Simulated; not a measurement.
# Ni6Hg2, PBE: a self-consistent calculation at fixed positions

Program: an electronic-structure code (development build), plane waves with its own PAW datasets. The cell is a known structure type with other elements put in, then strained and with its atoms displaced. It was generated, and needn't be a real material.

## Input

Lengths are in Å, energies in eV and positions fractional. Keys for the starting density, mixing and convergence are left out.

```yaml
crystal:
  lattice:
    - [-0.027136, -0.060258, 5.889185]
    - [4.769096, -3.308845, 2.957103]
    - [4.850458, 3.38599, -3.001714]
  atoms:
    - { symbol: Ni, position: [0.948703, 0.509959, 0.456311] }
    - { symbol: Ni, position: [0.510648, 0.037537, 0.54595] }
    - { symbol: Ni, position: [0.010272, 0.017459, 0.529528] }
    - { symbol: Ni, position: [0.471429, 0.565658, 0.00768] }
    - { symbol: Ni, position: [0.035385, 0.501853, 0.032695] }
    - { symbol: Hg, position: [0.512593, 0.019518, 0.004472] }
    - { symbol: Hg, position: [0.968204, 0.0333, 0.981757] }
    - { symbol: Ni, position: [0.494596, 0.486851, 0.506582] }
kpoints:
  mp_grid: { grid: [4, 4, 3], shift: [0.5, 0.5, 0.5] }
magnetization:
  spin_polarized: false
scf:
  occupations: { method: fermi_dirac }
  lower_state_search: "off"
hamiltonian:
  pseudopotentials: { kind: paw }
  xc: pbe
basis:
  ecutwfc: 420
```

## Result

- Free energy: -62654.4059 eV per cell, -7831.8007 eV per atom (its zero depends on the PAW datasets)
- Energy extrapolated to zero smearing: -62653.9967 eV per cell
- Valence electrons: 148
- k-points at the start of the run: 24
- Spin: not polarised

Electrons near each atom are the smooth valence density's integral over a sphere (radii in Å: Ni 1.38, Hg 1.40). The spheres may overlap, only waves up to 11 Å⁻¹ are summed, and the values aren't ionic charges.

| Atom | Electrons |
|---|---|
| Ni 1 | 16.90 |
| Ni 2 | 16.95 |
| Ni 3 | 16.90 |
| Ni 4 | 16.94 |
| Ni 5 | 16.91 |
| Hg 6 | 18.44 |
| Hg 7 | 18.44 |
| Ni 8 | 16.89 |

Long-wave Fourier components of the smooth valence density, as its integral over the cell times exp(-iG·r), in electrons:

| h k l | d, Å | Re | Im |
|---|---|---|---|
| 0 0 1 | 5.502 | 2.61 | 1.25 |
| 0 1 0 | 5.420 | 1.85 | -4.85 |
| 1 0 -1 | 5.042 | 0.07 | 0.39 |
| 1 1 0 | 5.002 | 1.26 | 2.94 |
| 0 1 1 | 4.809 | 5.14 | 23.2 |
| 1 1 -1 | 4.449 | 0.05 | -4.75 |
| 1 0 0 | 4.359 | -1.20 | 2.59 |
| 0 1 -1 | 3.316 | -1.80 | -8.01 |
| 1 0 -2 | 3.295 | 1.16 | -8.77 |
| 1 2 0 | 3.238 | 4.23 | 9.65 |
| 1 1 1 | 3.236 | -2.37 | 9.70 |
| 1 -1 -1 | 3.224 | -4.49 | 16.0 |
| 2 1 -1 | 2.944 | -3.10 | 9.71 |
| 0 1 2 | 2.905 | -3.87 | -12.1 |

This state isn't known to be the ground state.
